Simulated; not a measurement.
# Te4K4Na4, r2SCAN: a self-consistent calculation at fixed positions

Program: an electronic-structure code (development build), plane waves with its own PAW datasets. The cell is strained, with displaced atoms. It was generated, and needn't be a real material.

## Input

Lengths are in Å, energies in eV and positions fractional. Keys for the starting density, mixing and convergence are left out.

```yaml
crystal:
  lattice:
    - [8.518865, 0.026683, 0.058924]
    - [0.016077, 5.106318, -0.050055]
    - [0.064068, -0.090331, 9.109037]
  atoms:
    - { symbol: Te, position: [0.296156, 0.268861, 0.918805] }
    - { symbol: Te, position: [0.222866, 0.748613, 0.388259] }
    - { symbol: Te, position: [0.777025, 0.258509, 0.596688] }
    - { symbol: Te, position: [0.720693, 0.67959, 0.084399] }
    - { symbol: K, position: [0.023713, 0.226388, 0.18143] }
    - { symbol: K, position: [0.503049, 0.763246, 0.7146] }
    - { symbol: K, position: [0.498748, 0.256767, 0.31496] }
    - { symbol: K, position: [0.972068, 0.791745, 0.794737] }
    - { symbol: Na, position: [0.152665, 0.214701, 0.558851] }
    - { symbol: Na, position: [0.343151, 0.753102, 0.06233] }
    - { symbol: Na, position: [0.650398, 0.247372, 0.925906] }
    - { symbol: Na, position: [0.847684, 0.723183, 0.415904] }
kpoints:
  mp_grid: { grid: [2, 4, 2], shift: [0.0, 0.0, 0.5] }
magnetization:
  spin_polarized: false
scf:
  occupations: { method: fermi_dirac, width: 0.0903 }
  lower_state_search: "off"
hamiltonian:
  pseudopotentials: { kind: paw }
  xc: r2scan
basis:
  ecutwfc: 500
```

## Result

- Free energy: -40117.5177 eV per cell, -3343.1265 eV per atom (its zero depends on the PAW datasets)
- Energy extrapolated to zero smearing: -40117.5177 eV per cell
- Valence electrons: 136
- k-points at the start of the run: 8
- Spin: not polarised

Electrons near each atom are the smooth valence density's integral over a sphere (radii in Å: Te 1.40, K 1.40, Na 1.40). The spheres may overlap, only waves up to 11 Å⁻¹ are summed, and the values aren't ionic charges.

| Atom | Electrons |
|---|---|
| Te 1 | 14.22 |
| Te 2 | 14.21 |
| Te 3 | 14.20 |
| Te 4 | 14.21 |
| K 5 | 7.84 |
| K 6 | 7.83 |
| K 7 | 7.83 |
| K 8 | 7.83 |
| Na 9 | 8.26 |
| Na 10 | 8.33 |
| Na 11 | 8.36 |
| Na 12 | 8.25 |

Long-wave Fourier components of the smooth valence density, as the integral over the cell of the density times exp(-iG·r), in electrons:

| h k l | d, Å | Re | Im |
|---|---|---|---|
| 0 0 1 | 9.107 | 3.15 | -1.17 |
| 1 0 0 | 8.518 | -2.09 | 0.48 |
| 1 0 1 | 6.265 | -22.1 | -2.68 |
| 1 0 -1 | 6.178 | -11.0 | 1.37 |
| 0 1 0 | 5.106 | -4.29 | -1.28 |
| 0 0 2 | 4.553 | 18.0 | 3.07 |
| 0 1 -1 | 4.492 | -19.9 | -3.97 |
| 0 1 1 | 4.416 | 10.5 | 4.91 |
| 1 1 0 | 4.392 | 3.34 | -4.99 |
| 1 -1 0 | 4.367 | 4.00 | -8.24 |
| 2 0 0 | 4.259 | -29.8 | 2.27 |
| 1 0 2 | 4.039 | 21.3 | -4.71 |
| 1 0 -2 | 3.993 | -23.7 | 3.10 |
| 1 -1 1 | 3.975 | 14.1 | 0.16 |

This state isn't known to be the ground state.
